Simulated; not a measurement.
# Pd3S8P2, revPBE: a self-consistent calculation at fixed positions

Program: an electronic-structure code (development build), plane waves with its own PAW datasets. The cell is strained, with displaced atoms. It was generated, and needn't be a real material.

## Input

Lengths are in Å, energies in eV and positions fractional. Keys for the starting density, mixing and convergence are left out.

```yaml
crystal:
  lattice:
    - [6.802503, 0.017375, -0.064756]
    - [-3.386204, 6.016171, -0.031183]
    - [-0.068573, -0.07772, 7.398683]
  atoms:
    - { symbol: Pd, position: [0.498126, 0.001694, 0.999651] }
    - { symbol: Pd, position: [0.994664, 0.503665, 0.004894] }
    - { symbol: Pd, position: [0.50452, 0.508138, 0.005697] }
    - { symbol: S, position: [0.165713, 0.823687, 0.174018] }
    - { symbol: S, position: [0.182956, 0.354362, 0.167799] }
    - { symbol: S, position: [0.647325, 0.837852, 0.179681] }
    - { symbol: S, position: [0.82306, 0.163133, 0.830666] }
    - { symbol: S, position: [0.372077, 0.189174, 0.81611] }
    - { symbol: S, position: [0.828626, 0.655562, 0.826631] }
    - { symbol: P, position: [0.338973, 0.667885, 0.294635] }
    - { symbol: P, position: [0.671294, 0.338487, 0.701887] }
    - { symbol: S, position: [0.345674, 0.675823, 0.581572] }
    - { symbol: S, position: [0.663892, 0.336064, 0.415283] }
kpoints:
  mp_grid: { grid: [3, 3, 3], shift: [0.5, 0.0, 0.0] }
magnetization:
  spin_polarized: false
scf:
  occupations: { method: fermi_dirac }
  lower_state_search: "off"
hamiltonian:
  pseudopotentials: { kind: paw }
  xc: revpbe
basis:
  ecutwfc: 420
```

## Result

- Free energy: -29690.2811 eV per cell, -2283.8678 eV per atom (its zero depends on the PAW datasets)
- Energy extrapolated to zero smearing: -29690.2793 eV per cell
- Valence electrons: 112
- k-points at the start of the run: 14
- Spin: not polarised

Electrons near each atom are the smooth valence density's integral over a sphere (radii in Å: Pd 1.40, S 1.32, P 1.39). The spheres may overlap, only waves up to 11 Å⁻¹ are summed, and the values aren't ionic charges.

| Atom | Electrons |
|---|---|
| Pd 1 | 17.57 |
| Pd 2 | 17.60 |
| Pd 3 | 17.54 |
| S 4 | 5.50 |
| S 5 | 5.57 |
| S 6 | 5.60 |
| S 7 | 5.45 |
| S 8 | 5.64 |
| S 9 | 5.53 |
| P 10 | 5.37 |
| P 11 | 5.41 |
| S 12 | 5.25 |
| S 13 | 5.24 |

Long-wave Fourier components of the smooth valence density, as its integral over the cell times exp(-iG·r), in electrons:

| h k l | d, Å | Re | Im |
|---|---|---|---|
| 0 0 1 | 7.396 | 52.2 | -1.10 |
| 0 1 0 | 6.024 | -21.2 | 1.28 |
| 1 0 0 | 5.935 | -22.4 | 1.45 |
| 1 -1 0 | 5.911 | -21.2 | -0.79 |
| 0 1 -1 | 4.720 | -18.0 | -0.21 |
| 1 0 -1 | 4.690 | 0.23 | 1.00 |
| 1 -1 -1 | 4.631 | -18.0 | -0.58 |
| 0 1 1 | 4.623 | -0.64 | 1.64 |
| 1 -1 1 | 4.604 | -0.79 | -0.36 |
| 1 0 1 | 4.570 | -17.2 | 0.54 |
| 0 0 2 | 3.698 | 27.8 | -1.86 |
| 1 1 0 | 3.465 | -8.27 | 0.00 |
| 1 -2 0 | 3.451 | -8.52 | 0.79 |
| 2 -1 0 | 3.401 | -8.16 | -1.19 |

This state isn't known to be the ground state.
